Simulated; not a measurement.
# Ag4S8Fe4, a composed functional: a self-consistent calculation at fixed positions

Program: an electronic-structure code (development build), plane waves with its own PAW datasets. The cell is a slab in vacuum. It was generated, and needn't be a real material.

## Input

Lengths are in Å, energies in eV and positions fractional. Keys for the starting density, mixing and convergence are left out.

```yaml
crystal:
  lattice:
    - [6.789483, 0.0, 0.0]
    - [-0.071956, -8.123971, 0.0]
    - [0.0, 0.0, 19.346431]
  atoms:
    - { symbol: Ag, position: [0.656925, 0.427573, 0.152862] }
    - { symbol: Ag, position: [0.274308, 0.920844, 0.31495] }
    - { symbol: Ag, position: [0.184262, 0.686181, 0.142611] }
    - { symbol: Ag, position: [0.778129, 0.182612, 0.310204] }
    - { symbol: S, position: [0.184026, 0.210092, 0.033] }
    - { symbol: S, position: [0.789486, 0.698211, 0.197156] }
    - { symbol: S, position: [0.66966, 0.923751, 0.028117] }
    - { symbol: S, position: [0.298107, 0.410049, 0.192536] }
    - { symbol: S, position: [0.233557, 0.661747, 0.019229] }
    - { symbol: S, position: [0.84116, 0.155592, 0.186367] }
    - { symbol: S, position: [0.712662, 0.471539, 0.022326] }
    - { symbol: S, position: [0.322345, 0.95228, 0.179617] }
    - { symbol: Fe, position: [0.6526, 0.953554, 0.150552] }
    - { symbol: Fe, position: [0.28408, 0.43334, 0.309537] }
    - { symbol: Fe, position: [0.154849, 0.170363, 0.146025] }
    - { symbol: Fe, position: [0.789373, 0.669138, 0.315497] }
kpoints:
  mp_grid: { grid: [3, 3, 1], shift: [0.0, 0.0, 0.0] }
magnetization:
  spin_polarized: false
scf:
  occupations: { method: fermi_dirac }
  lower_state_search: "off"
hamiltonian:
  pseudopotentials: { kind: paw }
  xc: { exchange: r2scan, correlation: pbe }
basis:
  ecutwfc: 500
```

## Result

- Free energy: -55579.8571 eV per cell, -3473.7411 eV per atom (its zero depends on the PAW datasets)
- Energy extrapolated to zero smearing: -55579.4764 eV per cell
- Valence electrons: 188
- k-points at the start of the run: 5
- Spin: not polarised

Electrons near each atom are the smooth valence density's integral over a sphere (radii in Å: Ag 1.40, S 1.32, Fe 1.40). The spheres may overlap, only waves up to 11 Å⁻¹ are summed, and the values aren't ionic charges.

| Atom | Electrons |
|---|---|
| Ag 1 | 17.96 |
| Ag 2 | 17.78 |
| Ag 3 | 18.00 |
| Ag 4 | 17.84 |
| S 5 | 4.99 |
| S 6 | 5.26 |
| S 7 | 4.90 |
| S 8 | 5.35 |
| S 9 | 4.89 |
| S 10 | 5.45 |
| S 11 | 4.84 |
| S 12 | 5.40 |
| Fe 13 | 15.52 |
| Fe 14 | 14.96 |
| Fe 15 | 15.73 |
| Fe 16 | 14.94 |

Long-wave Fourier components of the smooth valence density, as its integral over the cell times exp(-iG·r), in electrons:

| h k l | d, Å | Re | Im |
|---|---|---|---|
| 0 0 1 | 19.346 | 47.2 | -145 |
| 0 0 2 | 9.673 | -61.2 | -39.2 |
| 0 1 0 | 8.124 | 0.38 | -0.75 |
| 0 1 1 | 7.490 | -4.71 | -1.67 |
| 0 1 -1 | 7.490 | -0.22 | 2.43 |
| 1 0 0 | 6.789 | -2.71 | -2.25 |
| 0 0 3 | 6.449 | -1.34 | 1.54 |
| 1 0 1 | 6.406 | -3.27 | -0.88 |
| 1 0 -1 | 6.406 | -1.71 | -4.25 |
| 0 1 2 | 6.221 | -4.47 | 4.32 |
| 0 1 -2 | 6.221 | -1.14 | 3.23 |
| 1 0 2 | 5.557 | -2.49 | 0.62 |
| 1 0 -2 | 5.557 | 3.08 | -5.38 |
| 1 -1 0 | 5.232 | -6.68 | 0.13 |

This state isn't known to be the ground state.
